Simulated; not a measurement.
# PtK2Br6, revPBE: a self-consistent calculation at fixed positions

Program: an electronic-structure code (development build), plane waves with its own PAW datasets. The cell is strained, with displaced atoms. It was generated, and needn't be a real material.

## Input

Lengths are in Å, energies in eV and positions fractional. Keys for the starting density, mixing and convergence are left out.

```yaml
crystal:
  lattice:
    - [0.274453, 5.215275, 5.390978]
    - [5.285821, 0.215856, 5.449574]
    - [5.365425, 5.353475, 0.136253]
  atoms:
    - { symbol: Pt, position: [0.996271, 0.003966, 0.996445] }
    - { symbol: K, position: [0.252093, 0.250359, 0.25405] }
    - { symbol: K, position: [0.743218, 0.7508, 0.754231] }
    - { symbol: Br, position: [0.762054, 0.243064, 0.235926] }
    - { symbol: Br, position: [0.239496, 0.7619, 0.241505] }
    - { symbol: Br, position: [0.242591, 0.755424, 0.764474] }
    - { symbol: Br, position: [0.75963, 0.242008, 0.761435] }
    - { symbol: Br, position: [0.240622, 0.241645, 0.754521] }
    - { symbol: Br, position: [0.752656, 0.762057, 0.239989] }
kpoints:
  mp_grid: { grid: [3, 3, 3], shift: [0.5, 0.5, 0.5] }
magnetization:
  spin_polarized: false
scf:
  occupations: { method: fermi_dirac }
  lower_state_search: "off"
hamiltonian:
  pseudopotentials: { kind: paw }
  xc: revpbe
basis:
  ecutwfc: 420
```

## Result

- Free energy: -32349.3671 eV per cell, -3594.3741 eV per atom (its zero depends on the PAW datasets)
- Energy extrapolated to zero smearing: -32349.3652 eV per cell
- Valence electrons: 78
- k-points at the start of the run: 14
- Spin: not polarised

Electrons near each atom are the smooth valence density's integral over a sphere (radii in Å: Pt 1.40, K 1.40, Br 1.40). The spheres may overlap, only waves up to 11 Å⁻¹ are summed, and the values aren't ionic charges.

| Atom | Electrons |
|---|---|
| Pt 1 | 16.93 |
| K 2 | 7.79 |
| K 3 | 7.79 |
| Br 4 | 6.10 |
| Br 5 | 6.08 |
| Br 6 | 6.10 |
| Br 7 | 6.12 |
| Br 8 | 6.04 |
| Br 9 | 6.04 |

Long-wave Fourier components of the smooth valence density, as its integral over the cell times exp(-iG·r), in electrons:

| h k l | d, Å | Re | Im |
|---|---|---|---|
| 1 1 1 | 6.290 | 18.3 | 0.30 |
| 0 0 1 | 6.080 | 17.9 | 0.33 |
| 0 1 0 | 5.947 | 17.4 | -0.38 |
| 1 0 0 | 5.860 | 16.9 | 0.34 |
| 1 1 0 | 5.349 | 11.4 | -0.49 |
| 0 1 1 | 5.177 | 11.2 | 0.18 |
| 1 0 1 | 5.167 | 11.2 | 1.15 |
| 1 2 1 | 3.789 | 16.6 | -0.59 |
| 1 1 2 | 3.788 | 16.6 | 0.74 |
| 2 1 1 | 3.740 | 16.5 | 0.11 |
| 0 1 -1 | 3.693 | 16.4 | -0.04 |
| 1 0 -1 | 3.654 | 16.4 | 0.66 |
| 1 -1 0 | 3.539 | 16.1 | 1.08 |
| 2 2 1 | 3.272 | 10.7 | 0.16 |

This state isn't known to be the ground state.
